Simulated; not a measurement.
# Ru3LuIr2, PBE: a self-consistent calculation at fixed positions

Program: an electronic-structure code (development build), plane waves with its own PAW datasets. The cell is a known structure type with other elements put in, at an estimated volume. It was generated, and needn't be a real material.

## Input

Lengths are in Å, energies in eV and positions fractional. Keys for the starting density, mixing and convergence are left out.

```yaml
crystal:
  lattice:
    - [2.916026, 5.050703, 0.0]
    - [-2.916026, 5.050703, 0.0]
    - [0.0, 0.0, 3.233953]
  atoms:
    - { symbol: Ru, position: [0.5, 0.5, 0.5] }
    - { symbol: Ru, position: [0.5, 0.0, 0.5] }
    - { symbol: Ru, position: [0.0, 0.5, 0.5] }
    - { symbol: Lu, position: [0.0, 0.0, 0.0] }
    - { symbol: Ir, position: [0.3333, 0.3334, 0.0] }
    - { symbol: Ir, position: [0.6666, 0.6667, 0.0] }
kpoints:
  mp_grid: { grid: [4, 4, 6], shift: [0.0, 0.0, 0.5] }
magnetization:
  spin_polarized: false
scf:
  occupations: { method: fermi_dirac }
  lower_state_search: "off"
hamiltonian:
  pseudopotentials: { kind: paw }
  xc: pbe
basis:
  ecutwfc: 420
```

## Result

- Free energy: -56232.9492 eV per cell, -9372.1582 eV per atom (its zero depends on the PAW datasets)
- Energy extrapolated to zero smearing: -56232.8567 eV per cell
- Valence electrons: 107
- k-points at the start of the run: 21
- Spin: not polarised

Electrons near each atom are the smooth valence density's integral over a sphere (radii in Å: Ru 1.40, Lu 1.40, Ir 1.40). The spheres may overlap, only waves up to 11 Å⁻¹ are summed, and the values aren't ionic charges.

| Atom | Electrons |
|---|---|
| Ru 1 | 15.94 |
| Ru 2 | 15.94 |
| Ru 3 | 15.94 |
| Lu 4 | 22.78 |
| Ir 5 | 17.00 |
| Ir 6 | 17.00 |

Long-wave Fourier components of the smooth valence density, as its integral over the cell times exp(-iG·r), in electrons:

| h k l | d, Å | Re | Im |
|---|---|---|---|
| 0 1 0 | 5.051 | -5.75 | 0.00 |
| 1 0 0 | 5.051 | -5.75 | 0.00 |
| 1 1 0 | 5.051 | -5.74 | 0.00 |
| 0 0 1 | 3.234 | 8.22 | 0.00 |
| 1 -1 0 | 2.916 | 26.7 | 0.01 |
| 1 2 0 | 2.916 | 26.7 | -0.01 |
| 2 1 0 | 2.916 | 26.7 | 0.01 |
| 0 1 1 | 2.724 | 15.9 | 0.00 |
| 0 1 -1 | 2.724 | 15.9 | 0.00 |
| 1 0 1 | 2.724 | 15.9 | 0.00 |
| 1 0 -1 | 2.724 | 15.9 | 0.00 |
| 1 1 1 | 2.724 | 15.9 | 0.00 |
| 1 1 -1 | 2.724 | 15.9 | 0.00 |
| 0 2 0 | 2.525 | 31.3 | 0.01 |

This state isn't known to be the ground state.
